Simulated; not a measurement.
# NaH2, revPBE0: a self-consistent calculation at fixed positions

Program: an electronic-structure code (development build), plane waves with its own PAW datasets. The cell is a crystal's, with a point defect. It was generated, and needn't be a real material.

## Input

Lengths are in Å, energies in eV and positions fractional. Keys for the starting density, mixing and convergence are left out.

```yaml
crystal:
  lattice:
    - [-2.44113, 0.056958, 2.382944]
    - [2.483798, -0.029882, 2.425612]
    - [-0.08684, 4.836162, 0.027076]
  atoms:
    - { symbol: Na, position: [0.001847, 0.005093, 0.996572] }
    - { symbol: H, position: [0.012494, 0.990173, 0.524422] }
    - { symbol: H, position: [0.541013, 0.467466, 0.019973] }
kpoints:
  mp_grid: { grid: [3, 3, 2], shift: [0, 0, 0] }
magnetization:
  spin_polarized: false
scf:
  occupations: { method: fermi_dirac }
hamiltonian:
  pseudopotentials: { kind: paw }
  xc: revpbe0
basis:
  ecutwfc: 420
```

## Result

The hybrid ran on the mesh above. Its free energy and density were then corrected to a 5×5×4 mesh, by adding the change that a revPBE run showed between the two meshes.

- Free energy: -1517.1624 eV per cell, -505.7208 eV per atom (its zero depends on the PAW datasets)
- Valence electrons: 11
- k-points at the start of the run: 10
- Spin: not polarised

Electrons near each atom are the smooth valence density's integral over a sphere (radii in Å: Na 1.40, H 0.66). The spheres may overlap, only waves up to 11 Å⁻¹ are summed, and the values aren't ionic charges.

| Atom | Electrons |
|---|---|
| Na 1 | 8.22 |
| H 2 | 0.48 |
| H 3 | 0.55 |

Long-wave Fourier components of the smooth valence density, as its integral over the cell times exp(-iG·r), in electrons:

| h k l | d, Å | Re | Im |
|---|---|---|---|
| 0 0 1 | 4.834 | 7.69 | 0.19 |
| 0 1 0 | 3.470 | 6.90 | -0.36 |
| 1 0 0 | 3.409 | 6.87 | 0.09 |
| 0 1 -1 | 2.842 | 5.29 | -0.71 |
| 1 0 1 | 2.830 | 5.31 | 0.47 |
| 0 1 1 | 2.797 | 5.24 | -0.07 |
| 1 0 -1 | 2.744 | 5.21 | -0.17 |
| 1 -1 0 | 2.461 | 7.10 | -0.21 |
| 0 0 2 | 2.417 | 7.04 | -0.02 |
| 1 1 0 | 2.404 | 7.05 | -0.30 |
| 1 -1 1 | 2.225 | 5.76 | 0.10 |
| 1 1 1 | 2.163 | 5.72 | -0.13 |
| 1 -1 -1 | 2.162 | 5.69 | -0.18 |
| 1 1 -1 | 2.142 | 5.67 | -0.40 |

This state isn't known to be the ground state.
